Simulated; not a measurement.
# Ti2Cl2O2, r2SCAN +U: a self-consistent calculation at fixed positions

Program: an electronic-structure code (development build), plane waves with its own PAW datasets. The cell is strained, with displaced atoms. It was generated, and needn't be a real material.

## Input

Lengths are in Å, energies in eV and positions fractional. Keys for the starting density, mixing and convergence are left out.

```yaml
crystal:
  lattice:
    - [3.898465, 0.029231, 0.046425]
    - [0.026069, 3.434344, -0.025714]
    - [0.098363, -0.061091, 8.485443]
  atoms:
    - { symbol: Ti, position: [0.999748, 0.469783, 0.114864] }
    - { symbol: Ti, position: [0.514782, 0.96562, 0.87851] }
    - { symbol: Cl, position: [0.978915, 0.003423, 0.296555] }
    - { symbol: Cl, position: [0.426839, 0.495431, 0.708951] }
    - { symbol: O, position: [0.964312, 0.986713, 0.946745] }
    - { symbol: O, position: [0.487613, 0.542867, 0.053872] }
kpoints:
  mp_grid: { grid: [5, 5, 2], shift: [0.0, 0.5, 0.5] }
magnetization:
  spin_polarized: true
scf:
  occupations: { method: methfessel_paxton, width: 0.0188 }
hamiltonian:
  pseudopotentials: { kind: paw }
  xc: r2scan
  hubbard:
    projectors: all-electron-ortho-atomic
    sites: [{ species: Ti, l: d, u_eff: 6.05 }]
basis:
  ecutwfc: 500
```

## Result

- Free energy: -8315.7700 eV per cell, -1385.9617 eV per atom (its zero depends on the PAW datasets)
- Energy extrapolated to zero smearing: -8315.7700 eV per cell
- Valence electrons: 50
- k-points at the start of the run: 25
- Spin: collinear
- Total spin moment of the cell: about 2.0 μB

Electrons near each atom are the smooth valence density's integral over a sphere (radii in Å: Ti 1.40, Cl 1.28, O 0.95). The spheres may overlap, only waves up to 11 Å⁻¹ are summed, and the values aren't ionic charges. The spin moments are the program's own, from other spheres that don't overlap.

| Atom | Electrons | Spin moment, μB |
|---|---|---|
| Ti 1 | 11.07 | 0.72 |
| Ti 2 | 11.32 | 0.67 |
| Cl 3 | 6.40 | 0.00 |
| Cl 4 | 6.43 | 0.00 |
| O 5 | 5.83 | -0.03 |
| O 6 | 5.81 | -0.03 |

Long-wave Fourier components of the smooth valence density, as its integral over the cell times exp(-iG·r), in electrons:

| h k l | d, Å | Re | Im |
|---|---|---|---|
| 0 0 1 | 8.483 | 23.6 | 0.36 |
| 0 0 2 | 4.242 | 1.35 | 0.35 |
| 1 0 0 | 3.897 | 0.33 | 0.09 |
| 1 0 1 | 3.574 | 1.30 | -14.0 |
| 1 0 -1 | 3.510 | -1.46 | 16.8 |
| 0 1 0 | 3.434 | 0.14 | 1.74 |
| 0 1 -1 | 3.200 | 1.53 | -3.71 |
| 0 1 1 | 3.167 | -1.91 | 7.18 |
| 1 0 2 | 2.904 | -2.05 | -3.67 |
| 1 0 -2 | 2.837 | 2.72 | 6.58 |
| 0 0 3 | 2.828 | 0.99 | -0.77 |
| 0 1 -2 | 2.689 | 1.80 | -19.7 |
| 0 1 2 | 2.650 | -2.38 | 21.8 |
| 1 1 0 | 2.596 | 0.63 | 0.05 |

This state isn't known to be the ground state.
